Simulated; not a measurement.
# SbIrMn, a composed functional: a self-consistent calculation at fixed positions

Program: an electronic-structure code (development build), plane waves with its own PAW datasets. The cell is a known structure type with other elements put in, at an estimated volume. It was generated, and needn't be a real material.

## Input

Lengths are in Å, energies in eV and positions fractional. Keys for the starting density, mixing and convergence are left out.

```yaml
crystal:
  lattice:
    - [0.0, 3.053194, 3.053194]
    - [3.053194, 0.0, 3.053194]
    - [3.053194, 3.053194, 0.0]
  atoms:
    - { symbol: Sb, position: [0.0, 0.0, 0.0] }
    - { symbol: Ir, position: [0.5, 0.5, 0.5] }
    - { symbol: Mn, position: [0.25, 0.25, 0.25] }
kpoints:
  mp_grid: { grid: [5, 5, 5], shift: [0.0, 0.0, 0.0] }
magnetization:
  spin_polarized: false
scf:
  occupations: { method: fermi_dirac }
  lower_state_search: "off"
hamiltonian:
  pseudopotentials: { kind: paw }
  xc: { exchange: r2scan, correlation: pbesol }
basis:
  ecutwfc: 500
```

## Result

- Free energy: -22376.6961 eV per cell, -7458.8987 eV per atom (its zero depends on the PAW datasets)
- Energy extrapolated to zero smearing: -22376.6097 eV per cell
- Valence electrons: 47
- k-points at the start of the run: 10
- Spin: not polarised

Electrons near each atom are the smooth valence density's integral over a sphere (radii in Å: Sb 1.40, Ir 1.40, Mn 1.40). The spheres may overlap, only waves up to 11 Å⁻¹ are summed, and the values aren't ionic charges.

| Atom | Electrons |
|---|---|
| Sb 1 | 13.17 |
| Ir 2 | 15.84 |
| Mn 3 | 14.75 |

Long-wave Fourier components of the smooth valence density, as its integral over the cell times exp(-iG·r), in electrons:

| h k l | d, Å | Re | Im |
|---|---|---|---|
| 0 0 1 | 3.526 | -1.46 | -11.4 |
| 0 1 0 | 3.526 | -1.46 | -11.4 |
| 1 0 0 | 3.526 | -1.46 | -11.4 |
| 1 1 1 | 3.526 | -1.46 | 11.4 |
| 0 1 1 | 3.053 | 8.57 | 0.00 |
| 1 0 1 | 3.053 | 8.57 | 0.00 |
| 1 1 0 | 3.053 | 8.57 | 0.00 |
| 0 1 -1 | 2.159 | 20.9 | 0.00 |
| 1 0 -1 | 2.159 | 20.9 | 0.00 |
| 1 1 2 | 2.159 | 20.9 | 0.00 |
| 1 2 1 | 2.159 | 20.9 | 0.00 |
| 1 -1 0 | 2.159 | 20.9 | 0.00 |
| 2 1 1 | 2.159 | 20.9 | 0.00 |
| 0 1 2 | 1.841 | 0.42 | 6.72 |

This state isn't known to be the ground state.
